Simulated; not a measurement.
# C6Sc2Al6, PBEsol: a self-consistent calculation at fixed positions

Program: an electronic-structure code (development build), plane waves with its own PAW datasets. The cell is a known structure type with other elements put in, at an estimated volume, with no exact symmetry. It was generated, and needn't be a real material.

## Input

Lengths are in Å, energies in eV and positions fractional. Keys for the starting density, mixing and convergence are left out.

```yaml
crystal:
  lattice:
    - [3.33574807, -0.00193606, -0.0028891]
    - [-1.66955085, 2.88624961, 0.00239759]
    - [-0.01444749, 0.00550247, 16.67105108]
  atoms:
    - { symbol: C, position: [0.320534, 0.655039, 0.24974] }
    - { symbol: C, position: [0.646494, 0.342739, 0.74816] }
    - { symbol: C, position: [0.311782, 0.652089, 0.58881] }
    - { symbol: C, position: [0.653689, 0.331594, 0.08856] }
    - { symbol: C, position: [0.358926, 0.68733, 0.915152] }
    - { symbol: C, position: [0.661173, 0.365667, 0.415493] }
    - { symbol: Sc, position: [0.041959, 0.021655, 0.99665] }
    - { symbol: Sc, position: [0.989429, 0.963298, 0.495998] }
    - { symbol: Al, position: [0.372237, 0.696685, 0.130641] }
    - { symbol: Al, position: [0.65268, 0.34989, 0.632528] }
    - { symbol: Al, position: [0.297259, 0.638339, 0.375888] }
    - { symbol: Al, position: [0.654467, 0.354555, 0.876486] }
    - { symbol: Al, position: [0.329926, 0.651065, 0.753544] }
    - { symbol: Al, position: [0.667816, 0.336683, 0.247348] }
kpoints:
  mp_grid: { grid: [6, 6, 1], shift: [0.0, 0.0, 0.0] }
magnetization:
  spin_polarized: false
scf:
  occupations: { method: fermi_dirac }
  lower_state_search: "off"
hamiltonian:
  pseudopotentials: { kind: paw }
  xc: pbesol
basis:
  ecutwfc: 420
```

## Result

- Free energy: -8854.2404 eV per cell, -632.4457 eV per atom (its zero depends on the PAW datasets)
- Energy extrapolated to zero smearing: -8854.2237 eV per cell
- Valence electrons: 64
- k-points at the start of the run: 20
- Spin: not polarised

Electrons near each atom are the smooth valence density's integral over a sphere (radii in Å: C 1.06, Sc 1.40, Al 1.40). The spheres may overlap, only waves up to 11 Å⁻¹ are summed, and the values aren't ionic charges.

| Atom | Electrons |
|---|---|
| C 1 | 4.15 |
| C 2 | 4.17 |
| C 3 | 3.83 |
| C 4 | 3.86 |
| C 5 | 3.93 |
| C 6 | 3.94 |
| Sc 7 | 9.88 |
| Sc 8 | 9.89 |
| Al 9 | 2.99 |
| Al 10 | 2.99 |
| Al 11 | 2.94 |
| Al 12 | 2.94 |
| Al 13 | 3.08 |
| Al 14 | 3.07 |

Long-wave Fourier components of the smooth valence density, as its integral over the cell times exp(-iG·r), in electrons:

| h k l | d, Å | Re | Im |
|---|---|---|---|
| 0 0 1 | 16.671 | 0.10 | -0.02 |
| 0 0 2 | 8.335 | 14.3 | 0.63 |
| 0 0 3 | 5.557 | -0.05 | -0.14 |
| 0 0 4 | 4.168 | 12.7 | 2.45 |
| 0 0 5 | 3.334 | -0.03 | -0.21 |
| 1 -1 0 | 2.889 | 4.91 | -2.42 |
| 1 0 0 | 2.886 | 3.08 | -1.55 |
| 0 1 0 | 2.885 | 2.80 | 0.87 |
| 1 -1 -1 | 2.848 | -0.47 | 0.32 |
| 1 -1 1 | 2.846 | 0.21 | 0.72 |
| 1 0 -1 | 2.845 | -0.70 | -1.36 |
| 1 0 1 | 2.844 | -1.16 | -2.16 |
| 0 1 1 | 2.843 | 1.25 | -2.02 |
| 0 1 -1 | 2.843 | 0.69 | -2.27 |

This state isn't known to be the ground state.
